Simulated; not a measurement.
# SnMnPd2, a composed functional: a self-consistent calculation at fixed positions

Program: an electronic-structure code (development build), plane waves with its own PAW datasets. The cell is strained, with displaced atoms. It was generated, and needn't be a real material.

## Input

Lengths are in Å, energies in eV and positions fractional. Keys for the starting density, mixing and convergence are left out.

```yaml
crystal:
  lattice:
    - [0.000384, 3.269914, 3.27103]
    - [3.270425, -0.000415, 3.271829]
    - [3.269881, 3.270168, 0.000129]
  atoms:
    - { symbol: Sn, position: [0.499949, 0.511136, 0.498905] }
    - { symbol: Mn, position: [0.047272, 0.965214, 0.015905] }
    - { symbol: Pd, position: [0.251505, 0.278133, 0.219205] }
    - { symbol: Pd, position: [0.753832, 0.773937, 0.752158] }
kpoints:
  mp_grid: { grid: [5, 5, 5], shift: [0.0, 0.0, 0.0] }
magnetization:
  spin_polarized: false
scf:
  occupations: { method: fermi_dirac, width: 0.0195 }
  lower_state_search: "off"
hamiltonian:
  pseudopotentials: { kind: paw }
  xc: { exchange: r2scan, correlation: pbesol }
basis:
  ecutwfc: 500
```

## Result

- Free energy: -23942.0286 eV per cell, -5985.5072 eV per atom (its zero depends on the PAW datasets)
- Energy extrapolated to zero smearing: -23942.0252 eV per cell
- Valence electrons: 65
- k-points at the start of the run: 63
- Spin: not polarised

Electrons near each atom are the smooth valence density's integral over a sphere (radii in Å: Sn 1.40, Mn 1.40, Pd 1.40). The spheres may overlap, only waves up to 11 Å⁻¹ are summed, and the values aren't ionic charges.

| Atom | Electrons |
|---|---|
| Sn 1 | 12.23 |
| Mn 2 | 14.15 |
| Pd 3 | 17.33 |
| Pd 4 | 17.32 |

Long-wave Fourier components of the smooth valence density, as its integral over the cell times exp(-iG·r), in electrons:

| h k l | d, Å | Re | Im |
|---|---|---|---|
| 0 1 0 | 3.777 | 1.45 | 3.30 |
| 1 1 1 | 3.776 | -0.75 | -1.24 |
| 0 0 1 | 3.776 | 4.82 | -0.99 |
| 1 0 0 | 3.776 | 1.75 | -3.45 |
| 1 1 0 | 3.271 | -4.92 | 3.03 |
| 1 0 1 | 3.270 | -5.93 | -6.04 |
| 0 1 1 | 3.270 | -5.21 | 2.59 |
| 0 1 -1 | 2.313 | 31.7 | -2.28 |
| 1 2 1 | 2.313 | 32.2 | -5.00 |
| 2 1 1 | 2.313 | 31.7 | -6.24 |
| 1 0 -1 | 2.312 | 32.5 | -3.64 |
| 1 -1 0 | 2.312 | 31.5 | -1.17 |
| 1 1 2 | 2.312 | 32.2 | -2.72 |
| 1 2 0 | 1.973 | 2.55 | 1.68 |

This state isn't known to be the ground state.
